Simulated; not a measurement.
# NiFe, PBE with spin-orbit coupling: a self-consistent calculation at fixed positions

Program: an electronic-structure code (development build), plane waves with its own PAW datasets. The cell is a known structure type with other elements put in, at an estimated volume. It was generated, and needn't be a real material.

## Input

Lengths are in Å, energies in eV and positions fractional. Keys for the starting density, mixing and convergence are left out.

```yaml
crystal:
  lattice:
    - [2.48434709, 0.0, 0.0]
    - [0.0, 2.48434709, 0.0]
    - [0.0, 0.0, 3.51339735]
  atoms:
    - { symbol: Ni, position: [0.0, 0.0, 0.0], spin: 1.41, spin_axis: [0.76207, 0.27246, -0.58738] }
    - { symbol: Fe, position: [0.5, 0.5, 0.5], spin: 2.82, spin_axis: [0.16518, -0.58444, 0.79445] }
kpoints:
  mp_grid: { grid: [7, 7, 5], shift: [0.0, 0.0, 0.0] }
magnetization:
  noncollinear: true
  spin_orbit: true
scf:
  occupations: { method: methfessel_paxton, width: 0.2111 }
hamiltonian:
  pseudopotentials: { kind: paw_fr }
  xc: pbe
basis:
  ecutwfc: 420
```

## Result

The moments were held by a constraint that the input above leaves out: spin_locking {"lock_directions": true}.

- Free energy: -10320.6311 eV per cell, -5160.3155 eV per atom (its zero depends on the PAW datasets)
- Energy extrapolated to zero smearing: -10320.6316 eV per cell
- Valence electrons: 34
- k-points at the start of the run: 123
- Spin: spinor wavefunctions
- Total spin moment of the cell: about (0.4, -1.5, 2.0) μB

Electrons near each atom are the smooth valence density's integral over a sphere (radii in Å: Ni 1.38, Fe 1.40). The spheres may overlap, only waves up to 11 Å⁻¹ are summed, and the values aren't ionic charges. The spin moments are the program's own, under a smooth weight round each atom that overlaps its neighbours', so an atom can show some of a neighbour's spin and they needn't add up to the total.

| Atom | Electrons | Spin moment (x, y, z), μB |
|---|---|---|
| Ni 1 | 18.12 | 0.01, -0.04, 0.05 |
| Fe 2 | 16.10 | 0.41, -1.45, 1.97 |

Long-wave Fourier components of the smooth valence density, as its integral over the cell times exp(-iG·r), in electrons:

| h k l | d, Å | Re | Im |
|---|---|---|---|
| 0 0 1 | 3.513 | 2.17 | 0.00 |
| 0 1 0 | 2.484 | 2.19 | 0.00 |
| 1 0 0 | 2.484 | 2.19 | 0.00 |
| 0 1 1 | 2.029 | 19.0 | 0.00 |
| 0 1 -1 | 2.029 | 19.0 | 0.00 |
| 1 0 1 | 2.029 | 19.0 | 0.00 |
| 1 0 -1 | 2.029 | 19.0 | 0.00 |
| 0 0 2 | 1.757 | 16.6 | 0.00 |
| 1 1 0 | 1.757 | 16.5 | 0.00 |
| 1 -1 0 | 1.757 | 16.5 | 0.00 |
| 1 1 1 | 1.571 | 1.92 | 0.00 |
| 1 1 -1 | 1.571 | 1.92 | 0.00 |
| 1 -1 1 | 1.571 | 1.92 | 0.00 |
| 1 -1 -1 | 1.571 | 1.92 | 0.00 |
